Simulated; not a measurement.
# I2N2Hf2, a composed functional: a self-consistent calculation at fixed positions

Program: an electronic-structure code (development build), plane waves with its own PAW datasets. The cell is a known structure type with other elements put in, at an estimated volume. It was generated, and needn't be a real material.

## Input

Lengths are in Å, energies in eV and positions fractional. Keys for the starting density, mixing and convergence are left out.

```yaml
crystal:
  lattice:
    - [4.428961, 0.0, 0.0]
    - [0.0, 3.831188, 0.0]
    - [0.0, 0.0, 9.300119]
  atoms:
    - { symbol: I, position: [0.25, 0.25, 0.3393] }
    - { symbol: I, position: [0.75, 0.75, 0.6607] }
    - { symbol: "N", position: [0.25, 0.25, 0.959] }
    - { symbol: "N", position: [0.75, 0.75, 0.041] }
    - { symbol: Hf, position: [0.25, 0.75, 0.1] }
    - { symbol: Hf, position: [0.75, 0.25, 0.9] }
kpoints:
  mp_grid: { grid: [4, 5, 2], shift: [0.5, 0.0, 0.5] }
magnetization:
  spin_polarized: false
scf:
  occupations: { method: fermi_dirac, width: 0.0142 }
  lower_state_search: "off"
hamiltonian:
  pseudopotentials: { kind: paw }
  xc: { exchange: { slater: 0.36, rpw86: 0.64 }, correlation: pbe }
basis:
  ecutwfc: 420
```

## Result

- Free energy: -47003.2180 eV per cell, -7833.8697 eV per atom (its zero depends on the PAW datasets)
- Energy extrapolated to zero smearing: -47003.2180 eV per cell
- Valence electrons: 96
- k-points at the start of the run: 6
- Spin: not polarised

Electrons near each atom are the smooth valence density's integral over a sphere (radii in Å: I 1.40, N 1.02, Hf 1.40). The spheres may overlap, only waves up to 11 Å⁻¹ are summed, and the values aren't ionic charges.

| Atom | Electrons |
|---|---|
| I 1 | 15.12 |
| I 2 | 15.12 |
| N 3 | 4.80 |
| N 4 | 4.80 |
| Hf 5 | 23.83 |
| Hf 6 | 23.83 |

Long-wave Fourier components of the smooth valence density, as its integral over the cell times exp(-iG·r), in electrons:

| h k l | d, Å | Re | Im |
|---|---|---|---|
| 0 0 1 | 9.300 | 32.2 | 0.00 |
| 0 0 2 | 4.650 | 9.17 | 0.00 |
| 1 0 1 | 3.999 | -42.4 | 0.00 |
| 1 0 -1 | 3.999 | 42.4 | 0.00 |
| 0 1 1 | 3.542 | 4.78 | 0.00 |
| 0 1 -1 | 3.542 | -4.78 | 0.00 |
| 1 0 2 | 3.207 | -11.5 | 0.00 |
| 1 0 -2 | 3.207 | 11.5 | 0.00 |
| 0 0 3 | 3.100 | 15.0 | 0.00 |
| 0 1 2 | 2.957 | 53.9 | 0.00 |
| 0 1 -2 | 2.957 | -53.9 | 0.00 |
| 1 1 0 | 2.897 | 7.42 | 0.00 |
| 1 -1 0 | 2.897 | -7.42 | 0.00 |
| 1 1 1 | 2.766 | 30.2 | 0.00 |

This state isn't known to be the ground state.
